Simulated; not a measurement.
# LaTe, r2SCAN: a self-consistent calculation at fixed positions

Program: an electronic-structure code (development build), plane waves with its own PAW datasets. The cell is a known structure type with other elements put in, at an estimated volume. It was generated, and needn't be a real material.

## Input

Lengths are in Å, energies in eV and positions fractional. Keys for the starting density, mixing and convergence are left out.

```yaml
crystal:
  lattice:
    - [0.0, 3.172581, 3.172581]
    - [3.172581, 0.0, 3.172581]
    - [3.172581, 3.172581, 0.0]
  atoms:
    - { symbol: La, position: [0.0, 0.0, 0.0] }
    - { symbol: Te, position: [0.5, 0.5, 0.5] }
kpoints:
  mp_grid: { grid: [5, 5, 5], shift: [0.0, 0.0, 0.0] }
magnetization:
  spin_polarized: false
scf:
  occupations: { method: fermi_dirac }
  lower_state_search: "off"
hamiltonian:
  pseudopotentials: { kind: paw }
  xc: r2scan
basis:
  ecutwfc: 500
```

## Result

- Free energy: -13263.1423 eV per cell, -6631.5712 eV per atom (its zero depends on the PAW datasets)
- Energy extrapolated to zero smearing: -13263.1214 eV per cell
- Valence electrons: 27
- k-points at the start of the run: 10
- Spin: not polarised

Electrons near each atom are the smooth valence density's integral over a sphere (radii in Å: La 1.40, Te 1.40). The spheres may overlap, only waves up to 11 Å⁻¹ are summed, and the values aren't ionic charges.

| Atom | Electrons |
|---|---|
| La 1 | 8.23 |
| Te 2 | 14.33 |

Long-wave Fourier components of the smooth valence density, as its integral over the cell times exp(-iG·r), in electrons:

| h k l | d, Å | Re | Im |
|---|---|---|---|
| 0 1 0 | 3.663 | -5.69 | 0.00 |
| 1 0 0 | 3.663 | -5.69 | 0.00 |
| 0 0 1 | 3.663 | -5.69 | 0.00 |
| 1 1 1 | 3.663 | -5.69 | 0.00 |
| 0 1 1 | 3.173 | 14.2 | 0.00 |
| 1 0 1 | 3.173 | 14.2 | 0.00 |
| 1 1 0 | 3.173 | 14.2 | 0.00 |
| 1 -1 0 | 2.243 | 9.00 | 0.00 |
| 0 1 -1 | 2.243 | 9.00 | 0.00 |
| 1 0 -1 | 2.243 | 9.00 | 0.00 |
| 1 2 1 | 2.243 | 9.00 | 0.00 |
| 2 1 1 | 2.243 | 9.00 | 0.00 |
| 1 1 2 | 2.243 | 9.00 | 0.00 |
| 0 1 2 | 1.913 | -4.37 | 0.00 |

This state isn't known to be the ground state.
